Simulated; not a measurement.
# Pd3Cr3Pb3, LDA with spin-orbit coupling: a self-consistent calculation at fixed positions

Program: an electronic-structure code (development build), plane waves with its own PAW datasets. The cell is a known structure type with other elements put in, at an estimated volume. It was generated, and needn't be a real material.

## Input

Lengths are in Å, energies in eV and positions fractional. Keys for the starting density, mixing and convergence are left out.

```yaml
crystal:
  lattice:
    - [7.261607, 0.0, 0.0]
    - [-3.630804, 6.288737, 0.0]
    - [0.0, 0.0, 3.594241]
  atoms:
    - { symbol: Pd, position: [0.3333, 0.6667, 0.0] }
    - { symbol: Pd, position: [0.6667, 0.3333, 0.0] }
    - { symbol: Cr, position: [0.605, 0.0, 0.5] }
    - { symbol: Cr, position: [0.395, 0.395, 0.5] }
    - { symbol: Cr, position: [0.0, 0.605, 0.5] }
    - { symbol: Pb, position: [0.26, 0.0, 0.0] }
    - { symbol: Pb, position: [0.74, 0.74, 0.0] }
    - { symbol: Pb, position: [0.0, 0.26, 0.0] }
    - { symbol: Pd, position: [0.0, 0.0, 0.5] }
kpoints:
  mp_grid: { grid: [3, 3, 5], shift: [0.0, 0.0, 0.0] }
magnetization:
  noncollinear: true
  spin_orbit: true
scf:
  occupations: { method: gaussian, width: 0.0344 }
hamiltonian:
  pseudopotentials: { kind: paw_fr }
  xc: lda
basis:
  ecutwfc: 420
```

## Result

- Free energy: -65419.1008 eV per cell, -7268.7890 eV per atom (its zero depends on the PAW datasets)
- Energy extrapolated to zero smearing: -65419.0959 eV per cell
- Valence electrons: 138
- k-points at the start of the run: 12
- Spin: spinor wavefunctions, with every site's spin moment under 0.01 μB

Electrons near each atom are the smooth valence density's integral over a sphere (radii in Å: Pd 1.40, Cr 1.40, Pb 1.40). The spheres may overlap, only waves up to 11 Å⁻¹ are summed, and the values aren't ionic charges.

| Atom | Electrons |
|---|---|
| Pd 1 | 17.34 |
| Pd 2 | 17.34 |
| Cr 3 | 12.97 |
| Cr 4 | 12.97 |
| Cr 5 | 12.97 |
| Pb 6 | 12.32 |
| Pb 7 | 12.32 |
| Pb 8 | 12.32 |
| Pd 9 | 17.79 |

Long-wave Fourier components of the smooth valence density, as its integral over the cell times exp(-iG·r), in electrons:

| h k l | d, Å | Re | Im |
|---|---|---|---|
| 1 -1 0 | 6.289 | 3.01 | 0.00 |
| 0 1 0 | 6.289 | 3.03 | 0.00 |
| 1 0 0 | 6.289 | 3.03 | 0.00 |
| 1 -2 0 | 3.631 | 15.9 | 4.04 |
| 2 -1 0 | 3.631 | 15.9 | -4.04 |
| 1 1 0 | 3.631 | 15.9 | 4.04 |
| 0 0 1 | 3.594 | 8.52 | 0.00 |
| 2 -2 0 | 3.144 | 6.64 | 0.00 |
| 0 2 0 | 3.144 | 6.62 | 0.00 |
| 2 0 0 | 3.144 | 6.62 | 0.00 |
| 1 -1 1 | 3.120 | -11.6 | 0.00 |
| 1 -1 -1 | 3.120 | -11.6 | 0.00 |
| 0 1 1 | 3.120 | -11.6 | 0.00 |
| 0 1 -1 | 3.120 | -11.6 | 0.00 |

A later search on this cell and these settings reached a lower state, so the state above isn't the ground state.
